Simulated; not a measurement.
# Ir2Nb2, PBE: a self-consistent calculation at fixed positions

Program: an electronic-structure code (development build), plane waves with its own PAW datasets. The cell is strained, with displaced atoms. It was generated, and needn't be a real material.

## Input

Lengths are in Å, energies in eV and positions fractional. Keys for the starting density, mixing and convergence are left out.

```yaml
crystal:
  lattice:
    - [3.950155, -0.005718, 0.023243]
    - [-0.005718, 3.951572, -0.045799]
    - [0.022296, -0.043934, 3.745708]
  atoms:
    - { symbol: Ir, position: [0.971907, 0.013367, 0.029359] }
    - { symbol: Nb, position: [0.01057, 0.531127, 0.542069] }
    - { symbol: Nb, position: [0.526142, 0.024514, 0.472165] }
    - { symbol: Ir, position: [0.519715, 0.485908, 0.996592] }
kpoints:
  mp_grid: { grid: [5, 5, 5], shift: [0.0, 0.5, 0.5] }
magnetization:
  spin_polarized: false
scf:
  occupations: { method: fermi_dirac }
  lower_state_search: "off"
hamiltonian:
  pseudopotentials: { kind: paw }
  xc: pbe
basis:
  ecutwfc: 420
```

## Result

- Free energy: -32976.0573 eV per cell, -8244.0143 eV per atom (its zero depends on the PAW datasets)
- Energy extrapolated to zero smearing: -32976.0124 eV per cell
- Valence electrons: 60
- k-points at the start of the run: 63
- Spin: not polarised

Electrons near each atom are the smooth valence density's integral over a sphere (radii in Å: Ir 1.40, Nb 1.40). The spheres may overlap, only waves up to 11 Å⁻¹ are summed, and the values aren't ionic charges.

| Atom | Electrons |
|---|---|
| Ir 1 | 16.48 |
| Nb 2 | 11.83 |
| Nb 3 | 11.94 |
| Ir 4 | 16.44 |

Long-wave Fourier components of the smooth valence density, as its integral over the cell times exp(-iG·r), in electrons:

| h k l | d, Å | Re | Im |
|---|---|---|---|
| 0 1 0 | 3.951 | 0.07 | -1.78 |
| 1 0 0 | 3.950 | -0.01 | 4.57 |
| 0 0 1 | 3.745 | 7.23 | -1.20 |
| 1 -1 0 | 2.797 | 5.53 | -0.32 |
| 1 1 0 | 2.790 | 6.48 | 4.17 |
| 0 1 -1 | 2.750 | 0.29 | 2.78 |
| 1 0 1 | 2.734 | 0.39 | 2.91 |
| 1 0 -1 | 2.702 | -0.70 | 1.22 |
| 0 1 1 | 2.687 | -0.90 | -6.15 |
| 1 -1 1 | 2.268 | 23.0 | -0.66 |
| 1 1 -1 | 2.246 | 22.0 | -0.65 |
| 1 1 1 | 2.228 | 21.9 | -3.62 |
| 1 -1 -1 | 2.215 | 21.1 | 2.22 |
| 0 2 0 | 1.975 | 17.7 | -2.38 |

This state isn't known to be the ground state.
